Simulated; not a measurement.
# TaNiN2, PBE with spin-orbit coupling: a self-consistent calculation at fixed positions

Program: an electronic-structure code (development build), plane waves with its own PAW datasets. The cell is a known structure type with other elements put in, at an estimated volume. It was generated, and needn't be a real material.

## Input

Lengths are in Å, energies in eV and positions fractional. Keys for the starting density, mixing and convergence are left out.

```yaml
crystal:
  lattice:
    - [3.080755, 0.0, 0.0]
    - [-1.540377, 2.668016, 0.0]
    - [0.0, -1.778674, 5.710271]
  atoms:
    - { symbol: Ta, position: [0.5, 0.0, 0.5] }
    - { symbol: Ni, position: [0.0, 0.0, 0.0], spin: 2, spin_axis: [0.0, -0.29739, 0.95475] }
    - { symbol: "N", position: [0.119, 0.238, 0.357] }
    - { symbol: "N", position: [0.881, 0.762, 0.643] }
kpoints:
  mp_grid: { grid: [7, 7, 3], shift: [0.0, 0.0, 0.0] }
magnetization:
  noncollinear: true
  spin_orbit: true
scf:
  occupations: { method: fermi_dirac }
hamiltonian:
  pseudopotentials: { kind: paw_fr }
  xc: pbe
basis:
  ecutwfc: 420
```

## Result

- Free energy: -16562.5545 eV per cell, -4140.6386 eV per atom (its zero depends on the PAW datasets)
- Energy extrapolated to zero smearing: -16562.5091 eV per cell
- Valence electrons: 41
- k-points at the start of the run: 44
- Spin: spinor wavefunctions
- Total spin moment of the cell: about (0.0, 0.0, 0.9) μB

Electrons near each atom are the smooth valence density's integral over a sphere (radii in Å: Ta 1.40, Ni 1.38, N 1.02). The spheres may overlap, only waves up to 11 Å⁻¹ are summed, and the values aren't ionic charges. The spin moments are the program's own, under a smooth weight round each atom that overlaps its neighbours', so an atom can show some of a neighbour's spin and they needn't add up to the total.

| Atom | Electrons | Spin moment (x, y, z), μB |
|---|---|---|
| Ta 1 | 12.53 | 0.00, 0.00, 0.01 |
| Ni 2 | 17.34 | 0.00, -0.03, 0.77 |
| N 3 | 5.30 | 0.00, 0.00, 0.06 |
| N 4 | 5.30 | 0.00, 0.00, 0.06 |

Long-wave Fourier components of the smooth valence density, as its integral over the cell times exp(-iG·r), in electrons:

| h k l | d, Å | Re | Im |
|---|---|---|---|
| 0 0 1 | 5.710 | 0.39 | 0.00 |
| 0 0 2 | 2.855 | 18.0 | 0.00 |
| 0 1 -1 | 2.636 | 11.7 | 0.00 |
| 1 0 0 | 2.636 | 11.7 | 0.00 |
| 1 -1 0 | 2.636 | 11.7 | 0.00 |
| 0 1 0 | 2.547 | 18.1 | 0.00 |
| 1 0 -1 | 2.547 | 18.1 | 0.00 |
| 1 -1 1 | 2.547 | 18.1 | 0.00 |
| 0 1 -2 | 2.264 | 10.8 | 0.00 |
| 1 0 1 | 2.264 | 10.8 | 0.00 |
| 1 -1 -1 | 2.264 | 10.8 | 0.00 |
| 0 1 1 | 2.105 | 3.18 | 0.00 |
| 1 0 -2 | 2.105 | 3.18 | 0.00 |
| 1 -1 2 | 2.105 | 3.18 | 0.00 |

This state isn't known to be the ground state.
